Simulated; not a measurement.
# As, r2SCAN: a self-consistent calculation at fixed positions

Program: an electronic-structure code (development build), plane waves with its own PAW datasets. The system is an isolated atom, molecule or cluster in a periodic box.

## Input

Lengths are in Å, energies in eV and positions fractional. Keys for the starting density, mixing and convergence are left out.

```yaml
crystal:
  lattice:
    - [11.03295, 0.0, 0.0]
    - [0.0, 10.836674, 0.0]
    - [0.0, 0.0, 10.801771]
  atoms:
    - { symbol: As, position: [0.5, 0.5, 0.5], spin: 0.64 }
kpoints:
  mp_grid: { grid: [1, 1, 1], shift: [0.0, 0.0, 0.0] }
magnetization:
  spin_polarized: true
scf:
  occupations: { method: fermi_dirac }
  lower_state_search: "off"
hamiltonian:
  pseudopotentials: { kind: paw }
  xc: r2scan
basis:
  ecutwfc: 500
```

## Result

- Free energy: -4861.7105 eV per cell, -4861.7105 eV per atom (its zero depends on the PAW datasets)
- Valence electrons: 15
- Spin: collinear
- Total spin moment of the cell: about 3.0 μB

Electrons near each atom are the smooth valence density's integral over a sphere (radii in Å: As 1.40). The spheres may overlap, only waves up to 11 Å⁻¹ are summed, and the values aren't ionic charges. The spin moments are the program's own, from other spheres that don't overlap.

| Atom | Electrons | Spin moment, μB |
|---|---|---|
| As 1 | 13.48 | 3.00 |

Long-wave Fourier components of the smooth valence density, as its integral over the cell times exp(-iG·r), in electrons:

| h k l | d, Å | Re | Im |
|---|---|---|---|
| 1 0 0 | 11.033 | -14.4 | 0.00 |
| 0 1 0 | 10.837 | -14.4 | 0.00 |
| 0 0 1 | 10.802 | -14.4 | 0.00 |
| 1 1 0 | 7.731 | 13.9 | 0.00 |
| 1 -1 0 | 7.731 | 13.9 | 0.00 |
| 1 0 1 | 7.718 | 13.9 | 0.00 |
| 1 0 -1 | 7.718 | 13.9 | 0.00 |
| 0 1 1 | 7.650 | 13.9 | 0.00 |
| 0 1 -1 | 7.650 | 13.9 | 0.00 |
| 1 1 1 | 6.287 | -13.4 | 0.00 |
| 1 1 -1 | 6.287 | -13.4 | 0.00 |
| 1 -1 1 | 6.287 | -13.4 | 0.00 |
| 1 -1 -1 | 6.287 | -13.4 | 0.00 |
| 2 0 0 | 5.516 | 13.0 | 0.00 |

This state isn't known to be the ground state.
